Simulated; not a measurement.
# DyTe, PBE: a self-consistent calculation at fixed positions

Program: an electronic-structure code (development build), plane waves with its own PAW datasets. The cell is a known structure type with other elements put in, then strained and with its atoms displaced. It was generated, and needn't be a real material.

## Input

Lengths are in Å, energies in eV and positions fractional. Keys for the starting density, mixing and convergence are left out.

```yaml
crystal:
  lattice:
    - [-0.010136, 3.278565, 3.28561]
    - [3.285444, -0.01154, 3.287015]
    - [3.302194, 3.296719, -0.028291]
  atoms:
    - { symbol: Dy, position: [0.024166, 0.905738, 0.062393] }
    - { symbol: Te, position: [0.550948, 0.450248, 0.473656] }
kpoints:
  mp_grid: { grid: [5, 5, 5], shift: [0.0, 0.0, 0.5] }
magnetization:
  spin_polarized: false
scf:
  occupations: { method: fermi_dirac }
  lower_state_search: "off"
hamiltonian:
  pseudopotentials: { kind: paw }
  xc: pbe
basis:
  ecutwfc: 420
```

## Result

- Free energy: -17584.8268 eV per cell, -8792.4134 eV per atom (its zero depends on the PAW datasets)
- Energy extrapolated to zero smearing: -17584.4170 eV per cell
- Valence electrons: 36
- k-points at the start of the run: 63
- Spin: not polarised

Electrons near each atom are the smooth valence density's integral over a sphere (radii in Å: Dy 1.40, Te 1.40). The spheres may overlap, only waves up to 11 Å⁻¹ are summed, and the values aren't ionic charges.

| Atom | Electrons |
|---|---|
| Dy 1 | 17.84 |
| Te 2 | 14.21 |

Long-wave Fourier components of the smooth valence density, as its integral over the cell times exp(-iG·r), in electrons:

| h k l | d, Å | Re | Im |
|---|---|---|---|
| 0 0 1 | 3.832 | 2.36 | -7.53 |
| 0 1 0 | 3.806 | 1.36 | 4.71 |
| 1 0 0 | 3.804 | 3.73 | 1.36 |
| 1 1 1 | 3.788 | 3.44 | -1.08 |
| 1 1 0 | 3.300 | 22.4 | 5.69 |
| 0 1 1 | 3.299 | 22.3 | 7.38 |
| 1 0 1 | 3.293 | 21.6 | -8.56 |
| 1 0 -1 | 2.343 | 16.6 | -0.90 |
| 0 1 -1 | 2.342 | 13.0 | 9.77 |
| 1 1 2 | 2.333 | 16.7 | -1.21 |
| 1 -1 0 | 2.328 | 13.4 | -11.3 |
| 1 2 1 | 2.324 | 14.7 | 9.45 |
| 2 1 1 | 2.321 | 17.4 | -2.23 |
| 1 1 -1 | 1.999 | 0.11 | 7.56 |

This state isn't known to be the ground state.
